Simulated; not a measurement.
# CrF6Mg, r2SCAN +U: a self-consistent calculation at fixed positions

Program: an electronic-structure code (development build), plane waves with its own PAW datasets. The cell is strained, with displaced atoms. It was generated, and needn't be a real material.

## Input

Lengths are in Å, energies in eV and positions fractional. Keys for the starting density, mixing and convergence are left out.

```yaml
crystal:
  lattice:
    - [5.021139, -0.000999, -0.008383]
    - [-2.511435, 4.340442, -0.000909]
    - [-0.006637, -2.89836, 4.326677]
  atoms:
    - { symbol: Cr, position: [0.987899, 0.96642, 0.988587] }
    - { symbol: F, position: [0.266838, 0.918594, 0.77021] }
    - { symbol: F, position: [0.848589, 0.100002, 0.730384] }
    - { symbol: F, position: [0.650643, 0.515634, 0.736401] }
    - { symbol: F, position: [0.745153, 0.110973, 0.230444] }
    - { symbol: F, position: [0.183544, 0.94881, 0.275156] }
    - { symbol: F, position: [0.346433, 0.473581, 0.228665] }
    - { symbol: Mg, position: [0.490482, 0.012797, 0.509145] }
kpoints:
  mp_grid: { grid: [5, 5, 4], shift: [0.5, 0.5, 0.0] }
magnetization:
  spin_polarized: true
scf:
  occupations: { method: cold, width: 0.2581 }
hamiltonian:
  pseudopotentials: { kind: paw }
  xc: r2scan
  hubbard:
    projectors: all-electron-ortho-atomic
    sites: [{ species: Cr, l: d, u_eff: 3.37 }]
basis:
  ecutwfc: 500
```

## Result

- Free energy: -10172.0305 eV per cell, -1271.5038 eV per atom (its zero depends on the PAW datasets)
- Energy extrapolated to zero smearing: -10172.0305 eV per cell
- Valence electrons: 66
- k-points at the start of the run: 51
- Spin: collinear
- Total spin moment of the cell: about 2.0 μB

Electrons near each atom are the smooth valence density's integral over a sphere (radii in Å: Cr 1.40, F 0.96, Mg 1.40). The spheres may overlap, only waves up to 11 Å⁻¹ are summed, and the values aren't ionic charges. The spin moments are the program's own, from other spheres that don't overlap.

| Atom | Electrons | Spin moment, μB |
|---|---|---|
| Cr 1 | 14.64 | 1.64 |
| F 2 | 6.79 | -0.02 |
| F 3 | 6.77 | 0.00 |
| F 4 | 6.82 | -0.02 |
| F 5 | 6.74 | -0.04 |
| F 6 | 6.83 | 0.03 |
| F 7 | 6.74 | -0.04 |
| Mg 8 | 10.83 | 0.00 |

Eigenvalues of the Hubbard occupation matrices (spin up; spin down):

- Cr 1 3d: 0.28 0.30 0.38 0.96 0.96; 0.11 0.12 0.16 0.25 0.28

Long-wave Fourier components of the smooth valence density, as its integral over the cell times exp(-iG·r), in electrons:

| h k l | d, Å | Re | Im |
|---|---|---|---|
| 0 0 1 | 4.323 | 2.85 | 1.25 |
| 1 -1 0 | 4.124 | 3.88 | -3.03 |
| 0 1 -1 | 4.119 | 4.97 | 1.68 |
| 1 0 0 | 4.115 | 0.82 | -0.34 |
| 1 0 -1 | 3.617 | 24.5 | -0.44 |
| 1 -1 1 | 3.608 | 22.6 | 0.75 |
| 0 1 0 | 3.603 | 25.7 | -1.49 |
| 1 -1 -1 | 2.601 | 8.73 | 0.81 |
| 0 1 -2 | 2.600 | 10.8 | 0.40 |
| 1 0 1 | 2.594 | 6.94 | 0.94 |
| 2 -1 0 | 2.511 | 0.82 | 1.08 |
| 1 -2 1 | 2.507 | 1.21 | -2.73 |
| 1 1 -1 | 2.506 | 2.16 | 2.54 |
| 1 0 -2 | 2.231 | -1.46 | -2.23 |

This state isn't known to be the ground state.
